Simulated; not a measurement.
# Pd2Tl4Sb4P3Ir6, a composed functional: a self-consistent calculation at fixed positions

Program: an electronic-structure code (development build), plane waves with its own PAW datasets. The cell is a stack of two films. It was generated, and needn't be a real material.

## Input

Lengths are in Å, energies in eV and positions fractional. Keys for the starting density, mixing and convergence are left out.

```yaml
crystal:
  lattice:
    - [4.569004, 0.006503, 0.120318]
    - [-2.27887, 3.867151, -0.02534]
    - [0.751284, 0.251048, 27.433881]
  atoms:
    - { symbol: Pd, position: [0.267352, 0.718075, 0.308964] }
    - { symbol: Pd, position: [0.271614, 0.725997, 0.661237] }
    - { symbol: Tl, position: [0.609098, 0.38935, 0.172892] }
    - { symbol: Tl, position: [0.615327, 0.399378, 0.527758] }
    - { symbol: Tl, position: [0.954939, 0.057854, 0.088705] }
    - { symbol: Tl, position: [0.951472, 0.059272, 0.442652] }
    - { symbol: Sb, position: [0.62009, 0.406269, 0.047676] }
    - { symbol: Sb, position: [0.610639, 0.397583, 0.401352] }
    - { symbol: Sb, position: [0.949508, 0.067516, 0.217265] }
    - { symbol: Sb, position: [0.928871, 0.048059, 0.570383] }
    - { symbol: P, position: [0.477906, 0.509502, 0.756991] }
    - { symbol: P, position: [0.798662, 0.178245, 0.851479] }
    - { symbol: P, position: [0.137881, 0.852029, 0.94722] }
    - { symbol: Ir, position: [0.791982, 0.16752, 0.780899] }
    - { symbol: Ir, position: [0.141955, 0.850912, 0.874783] }
    - { symbol: Ir, position: [0.46156, 0.516148, 0.967429] }
    - { symbol: Ir, position: [0.138403, 0.840238, 0.734516] }
    - { symbol: Ir, position: [0.465456, 0.519509, 0.828373] }
    - { symbol: Ir, position: [0.796604, 0.173497, 0.921212] }
kpoints:
  mp_grid: { grid: [5, 5, 1], shift: [0.5, 0.5, 0.5] }
magnetization:
  spin_polarized: false
scf:
  occupations: { method: fermi_dirac }
  lower_state_search: "off"
hamiltonian:
  pseudopotentials: { kind: paw }
  xc: { exchange: { b88: 0.86, rpbe: 0.14 }, correlation: pbe }
basis:
  ecutwfc: 420
```

## Result

- Free energy: -160016.4166 eV per cell, -8421.9167 eV per atom (its zero depends on the PAW datasets)
- Energy extrapolated to zero smearing: -160016.2079 eV per cell
- Valence electrons: 265
- k-points at the start of the run: 13
- Spin: not polarised

Electrons near each atom are the smooth valence density's integral over a sphere (radii in Å: Pd 1.40, Tl 1.40, Sb 1.40, P 1.39, Ir 1.40). The spheres may overlap, only waves up to 11 Å⁻¹ are summed, and the values aren't ionic charges.

| Atom | Electrons |
|---|---|
| Pd 1 | 16.85 |
| Pd 2 | 17.27 |
| Tl 3 | 11.33 |
| Tl 4 | 11.34 |
| Tl 5 | 11.36 |
| Tl 6 | 11.35 |
| Sb 7 | 13.22 |
| Sb 8 | 13.04 |
| Sb 9 | 13.01 |
| Sb 10 | 13.04 |
| P 11 | 5.50 |
| P 12 | 6.97 |
| P 13 | 5.39 |
| Ir 14 | 16.34 |
| Ir 15 | 16.32 |
| Ir 16 | 15.89 |
| Ir 17 | 15.99 |
| Ir 18 | 16.36 |
| Ir 19 | 16.39 |

Long-wave Fourier components of the smooth valence density, as its integral over the cell times exp(-iG·r), in electrons:

| h k l | d, Å | Re | Im |
|---|---|---|---|
| 0 0 1 | 27.401 | 28.6 | 38.9 |
| 0 0 2 | 13.701 | -7.35 | 28.6 |
| 0 0 3 | 9.134 | -14.8 | 1.94 |
| 0 0 4 | 6.850 | 1.08 | 1.73 |
| 0 0 5 | 5.480 | 4.29 | 6.31 |
| 0 0 6 | 4.567 | -17.1 | -9.28 |
| 1 0 0 | 3.935 | 2.18 | 10.5 |
| 1 -1 0 | 3.928 | 10.5 | -3.01 |
| 1 0 1 | 3.926 | 2.83 | 11.1 |
| 0 0 7 | 3.914 | -5.58 | 0.86 |
| 1 -1 1 | 3.908 | 5.04 | -17.6 |
| 0 1 0 | 3.870 | 1.50 | -8.39 |
| 1 -1 -1 | 3.868 | 12.9 | 17.9 |
| 1 0 -1 | 3.865 | -23.1 | 6.47 |

This state isn't known to be the ground state.
